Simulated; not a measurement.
# CuSmO2, PBE: a self-consistent calculation at fixed positions

Program: an electronic-structure code (development build), plane waves with its own PAW datasets. The cell is strained, with displaced atoms. It was generated, and needn't be a real material.

## Input

Lengths are in Å, energies in eV and positions fractional. Keys for the starting density, mixing and convergence are left out.

```yaml
crystal:
  lattice:
    - [1.822246, 3.1496, -0.001275]
    - [-1.821949, 3.149428, -0.00083]
    - [-0.000791, -2.101567, 5.663348]
  atoms:
    - { symbol: Cu, position: [0.993347, 0.032317, 0.01299], spin: 1, spin_axis: [1.0, 0.0, 0.0] }
    - { symbol: Sm, position: [0.50056, 0.486159, 0.500582], spin: 5, spin_axis: [-0.5, 0.86602, 0.0] }
    - { symbol: O, position: [0.113023, 0.118809, 0.317041] }
    - { symbol: O, position: [0.886425, 0.894515, 0.677842] }
kpoints:
  mp_grid: { grid: [6, 6, 3], shift: [0.0, 0.0, 0.5] }
magnetization:
  noncollinear: true
  spin_orbit: false
scf:
  occupations: { method: fermi_dirac }
hamiltonian:
  pseudopotentials: { kind: paw }
  xc: pbe
basis:
  ecutwfc: 420
```

## Result

- Free energy: -16007.9693 eV per cell, -4001.9923 eV per atom (its zero depends on the PAW datasets)
- Energy extrapolated to zero smearing: -16007.8943 eV per cell
- Valence electrons: 47
- k-points at the start of the run: 56
- Spin: spinor wavefunctions
- Total spin moment of the cell: about (-2.5, 4.3, 0.0) μB

Electrons near each atom are the smooth valence density's integral over a sphere (radii in Å: Cu 1.40, Sm 1.40, O 0.95). The spheres may overlap, only waves up to 11 Å⁻¹ are summed, and the values aren't ionic charges. The spin moments are the program's own, under a smooth weight round each atom that overlaps its neighbours', so an atom can show some of a neighbour's spin and they needn't add up to the total.

| Atom | Electrons | Spin moment (x, y, z), μB |
|---|---|---|
| Cu 1 | 19.14 | 0.04, -0.06, 0.00 |
| Sm 2 | 13.83 | -2.49, 4.21, 0.00 |
| O 3 | 5.77 | -0.01, 0.02, 0.00 |
| O 4 | 5.70 | -0.02, 0.03, 0.00 |

Long-wave Fourier components of the smooth valence density, as its integral over the cell times exp(-iG·r), in electrons:

| h k l | d, Å | Re | Im |
|---|---|---|---|
| 0 0 1 | 5.663 | -0.40 | -1.44 |
| 1 0 0 | 3.101 | 12.7 | 0.66 |
| 0 1 0 | 3.101 | 12.5 | -4.04 |
| 1 1 -1 | 3.097 | 13.4 | -2.38 |
| 1 0 -1 | 2.958 | 25.3 | 1.73 |
| 0 1 -1 | 2.957 | 25.2 | -1.11 |
| 1 1 0 | 2.952 | 24.1 | -1.65 |
| 0 0 2 | 2.831 | 16.7 | -2.56 |
| 0 1 1 | 2.532 | 12.8 | -2.96 |
| 1 0 1 | 2.532 | 13.3 | -0.72 |
| 1 1 -2 | 2.531 | 13.8 | 1.18 |
| 1 0 -2 | 2.312 | -1.28 | 2.78 |
| 0 1 -2 | 2.312 | -0.97 | -0.57 |
| 1 1 1 | 2.309 | -1.16 | -3.38 |

This state isn't known to be the ground state. An open f shell has many self-consistent states, and a run often ends in a higher one.
